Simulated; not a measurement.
# O6BaAsYRu, a composed functional: a self-consistent calculation at fixed positions

Program: an electronic-structure code (development build), plane waves with its own PAW datasets. The cell is a crystal's, with a point defect. It was generated, and needn't be a real material.

## Input

Lengths are in Å, energies in eV and positions fractional. Keys for the starting density, mixing and convergence are left out.

```yaml
crystal:
  lattice:
    - [-0.099105, 4.152475, 4.169208]
    - [3.977216, 0.030266, 4.039837]
    - [4.038819, 4.084707, -0.031337]
  atoms:
    - { symbol: O, position: [0.730731, 0.272368, 0.264628] }
    - { symbol: O, position: [0.293934, 0.749899, 0.246244] }
    - { symbol: O, position: [0.25965, 0.727487, 0.757371] }
    - { symbol: O, position: [0.74787, 0.255317, 0.73404] }
    - { symbol: O, position: [0.240896, 0.263078, 0.768945] }
    - { symbol: O, position: [0.731497, 0.727037, 0.264358] }
    - { symbol: Ba, position: [0.231756, 0.278363, 0.243607] }
    - { symbol: As, position: [0.731569, 0.752735, 0.741097] }
    - { symbol: "Y", position: [0.002137, 0.00458, 0.024938] }
    - { symbol: Ru, position: [0.509279, 0.496075, 0.504081] }
kpoints:
  mp_grid: { grid: [4, 4, 4], shift: [0.5, 0.0, 0.5] }
magnetization:
  spin_polarized: false
scf:
  occupations: { method: fermi_dirac }
  lower_state_search: "off"
hamiltonian:
  pseudopotentials: { kind: paw }
  xc:
    exchange: { pbe: { weight: 1.0, kappa: 0.936, mu: 0.1673 } }
    correlation: pbesol
basis:
  ecutwfc: 420
```

## Result

- Free energy: -23812.5429 eV per cell, -2381.2543 eV per atom (its zero depends on the PAW datasets)
- Energy extrapolated to zero smearing: -23812.4354 eV per cell
- Valence electrons: 88
- k-points at the start of the run: 32
- Spin: not polarised

Electrons near each atom are the smooth valence density's integral over a sphere (radii in Å: O 0.95, Ba 1.40, As 1.40, Y 1.40, Ru 1.40). The spheres may overlap, only waves up to 11 Å⁻¹ are summed, and the values aren't ionic charges.

| Atom | Electrons |
|---|---|
| O 1 | 5.71 |
| O 2 | 5.67 |
| O 3 | 5.63 |
| O 4 | 5.62 |
| O 5 | 5.64 |
| O 6 | 5.66 |
| Ba 7 | 7.41 |
| As 8 | 13.28 |
| Y 9 | 9.48 |
| Ru 10 | 16.08 |

Long-wave Fourier components of the smooth valence density, as its integral over the cell times exp(-iG·r), in electrons:

| h k l | d, Å | Re | Im |
|---|---|---|---|
| 1 0 0 | 4.840 | -8.32 | 6.72 |
| 0 0 1 | 4.736 | -5.77 | 5.19 |
| 1 1 1 | 4.686 | -7.10 | -6.61 |
| 0 1 0 | 4.641 | -8.52 | 5.64 |
| 1 1 0 | 4.117 | 12.2 | -3.92 |
| 1 0 1 | 4.103 | 12.4 | -4.88 |
| 0 1 1 | 4.055 | 12.1 | -0.61 |
| 1 0 -1 | 2.947 | 18.6 | -2.99 |
| 2 1 1 | 2.941 | 18.9 | 1.59 |
| 1 -1 0 | 2.896 | 18.4 | 2.76 |
| 0 1 -1 | 2.872 | 18.1 | -0.17 |
| 1 1 2 | 2.872 | 17.6 | -0.14 |
| 1 2 1 | 2.834 | 17.9 | -1.66 |
| 2 1 0 | 2.524 | -2.94 | -4.89 |

This state isn't known to be the ground state.
